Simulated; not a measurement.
# Nb7O24K8, PBE +U: a self-consistent calculation at fixed positions

Program: an electronic-structure code (development build), plane waves with its own PAW datasets. The cell is a crystal's, with a point defect. It was generated, and needn't be a real material.

## Input

Lengths are in Å, energies in eV and positions fractional. Keys for the starting density, mixing and convergence are left out.

```yaml
crystal:
  lattice:
    - [8.01995814, 0.0, 0.0]
    - [0.0, 8.01995814, 0.0]
    - [0.0, 0.0, 8.01995814]
  atoms:
    - { symbol: Nb, position: [0.0, 0.0, 0.513576811] }
    - { symbol: Nb, position: [0.0, 0.513576811, 0.0] }
    - { symbol: Nb, position: [0.0, 0.5, 0.5] }
    - { symbol: Nb, position: [0.5, 0.0, 0.0] }
    - { symbol: Nb, position: [0.5, 0.0, 0.5] }
    - { symbol: Nb, position: [0.5, 0.5, 0.0] }
    - { symbol: Nb, position: [0.5, 0.5, 0.5] }
    - { symbol: O, position: [0.25, 0.0, 0.0], spin: 1.0 }
    - { symbol: O, position: [0.25, 0.0, 0.5] }
    - { symbol: O, position: [0.25, 0.5, 0.0] }
    - { symbol: O, position: [0.25, 0.5, 0.5] }
    - { symbol: O, position: [0.75, 0.0, 0.0], spin: 1.0 }
    - { symbol: O, position: [0.75, 0.0, 0.5] }
    - { symbol: O, position: [0.75, 0.5, 0.0] }
    - { symbol: O, position: [0.75, 0.5, 0.5] }
    - { symbol: O, position: [0.0, 0.25, 0.0], spin: 1.0 }
    - { symbol: O, position: [0.0, 0.25, 0.5] }
    - { symbol: O, position: [0.0, 0.75, 0.0] }
    - { symbol: O, position: [0.0, 0.75, 0.5] }
    - { symbol: O, position: [0.5, 0.25, 0.0] }
    - { symbol: O, position: [0.5, 0.25, 0.5] }
    - { symbol: O, position: [0.5, 0.75, 0.0] }
    - { symbol: O, position: [0.5, 0.75, 0.5] }
    - { symbol: O, position: [0.0, 0.0, 0.25], spin: 1.0 }
    - { symbol: O, position: [0.0, 0.0, 0.75] }
    - { symbol: O, position: [0.0, 0.5, 0.25] }
    - { symbol: O, position: [0.0, 0.5, 0.75] }
    - { symbol: O, position: [0.5, 0.0, 0.25] }
    - { symbol: O, position: [0.5, 0.0, 0.75] }
    - { symbol: O, position: [0.5, 0.5, 0.25] }
    - { symbol: O, position: [0.5, 0.5, 0.75] }
    - { symbol: K, position: [0.25, 0.25, 0.25] }
    - { symbol: K, position: [0.25, 0.25, 0.75] }
    - { symbol: K, position: [0.25, 0.75, 0.25] }
    - { symbol: K, position: [0.25, 0.75, 0.75] }
    - { symbol: K, position: [0.75, 0.25, 0.25] }
    - { symbol: K, position: [0.75, 0.25, 0.75] }
    - { symbol: K, position: [0.75, 0.75, 0.25] }
    - { symbol: K, position: [0.75, 0.75, 0.75] }
kpoints:
  mp_grid: { grid: [3, 3, 3], shift: [0.5, 0.5, 0.5] }
magnetization:
  spin_polarized: true
scf:
  occupations: { method: fermi_dirac, width: 0.0732 }
hamiltonian:
  pseudopotentials: { kind: paw }
  xc: pbe
  hubbard:
    projectors: all-electron-ortho-atomic
    sites: [{ species: O, l: p, u_eff: 7.4 }]
basis:
  ecutwfc: 420
total_charge: -1
```

## Result

- Free energy: -57734.9911 eV per cell, -1480.3844 eV per atom (its zero depends on the PAW datasets)
- Energy extrapolated to zero smearing: -57734.9906 eV per cell
- Valence electrons: 308
- k-points at the start of the run: 8
- Spin: collinear

Electrons near each atom are the smooth valence density's integral over a sphere (radii in Å: Nb 1.40, O 0.95, K 1.40). The spheres may overlap, only waves up to 11 Å⁻¹ are summed, and the values aren't ionic charges. The spin moments are the program's own, from other spheres that don't overlap.

| Atom | Electrons | Spin moment, μB |
|---|---|---|
| Nb 1 | 11.81 | -0.02 |
| Nb 2 | 11.81 | -0.02 |
| Nb 3 | 11.66 | -0.01 |
| Nb 4 | 11.72 | -0.05 |
| Nb 5 | 11.66 | -0.01 |
| Nb 6 | 11.66 | -0.01 |
| Nb 7 | 11.66 | 0.00 |
| O 8 | 5.48 | 0.79 |
| O 9 | 5.84 | 0.01 |
| O 10 | 5.84 | 0.01 |
| O 11 | 5.85 | 0.00 |
| O 12 | 5.48 | 0.79 |
| O 13 | 5.84 | 0.01 |
| O 14 | 5.84 | 0.01 |
| O 15 | 5.85 | 0.00 |
| O 16 | 5.47 | 0.82 |
| O 17 | 5.85 | 0.01 |
| O 18 | 5.68 | 0.06 |
| O 19 | 5.85 | 0.01 |
| O 20 | 5.84 | 0.03 |
| O 21 | 5.85 | 0.00 |
| O 22 | 5.84 | 0.03 |
| O 23 | 5.84 | 0.00 |
| O 24 | 5.47 | 0.82 |
| O 25 | 5.68 | 0.06 |
| O 26 | 5.85 | 0.01 |
| O 27 | 5.85 | 0.01 |
| O 28 | 5.84 | 0.03 |
| O 29 | 5.84 | 0.03 |
| O 30 | 5.85 | 0.00 |
| O 31 | 5.84 | 0.00 |
| K 32 | 7.91 | 0.01 |
| K 33 | 7.92 | 0.00 |
| K 34 | 7.92 | 0.00 |
| K 35 | 7.92 | 0.00 |
| K 36 | 7.91 | 0.01 |
| K 37 | 7.92 | 0.00 |
| K 38 | 7.92 | 0.00 |
| K 39 | 7.92 | 0.00 |

Long-wave Fourier components of the smooth valence density, as its integral over the cell times exp(-iG·r), in electrons:

| h k l | d, Å | Re | Im |
|---|---|---|---|
| 0 0 1 | 8.020 | -11.4 | 1.10 |
| 0 1 0 | 8.020 | -11.4 | 1.10 |
| 1 0 0 | 8.020 | -11.1 | 0.00 |
| 0 1 1 | 5.671 | -10.2 | 1.99 |
| 0 1 -1 | 5.671 | -10.3 | 0.00 |
| 1 0 1 | 5.671 | -9.94 | 1.03 |
| 1 0 -1 | 5.671 | -9.94 | -1.03 |
| 1 1 0 | 5.671 | -9.94 | 1.03 |
| 1 -1 0 | 5.671 | -9.94 | -1.03 |
| 1 1 1 | 4.630 | -8.99 | 1.87 |
| 1 1 -1 | 4.630 | -8.98 | 0.00 |
| 1 -1 1 | 4.630 | -8.98 | 0.00 |
| 1 -1 -1 | 4.630 | -8.99 | -1.87 |
| 0 0 2 | 4.010 | 50.0 | -1.48 |

This state isn't known to be the ground state.
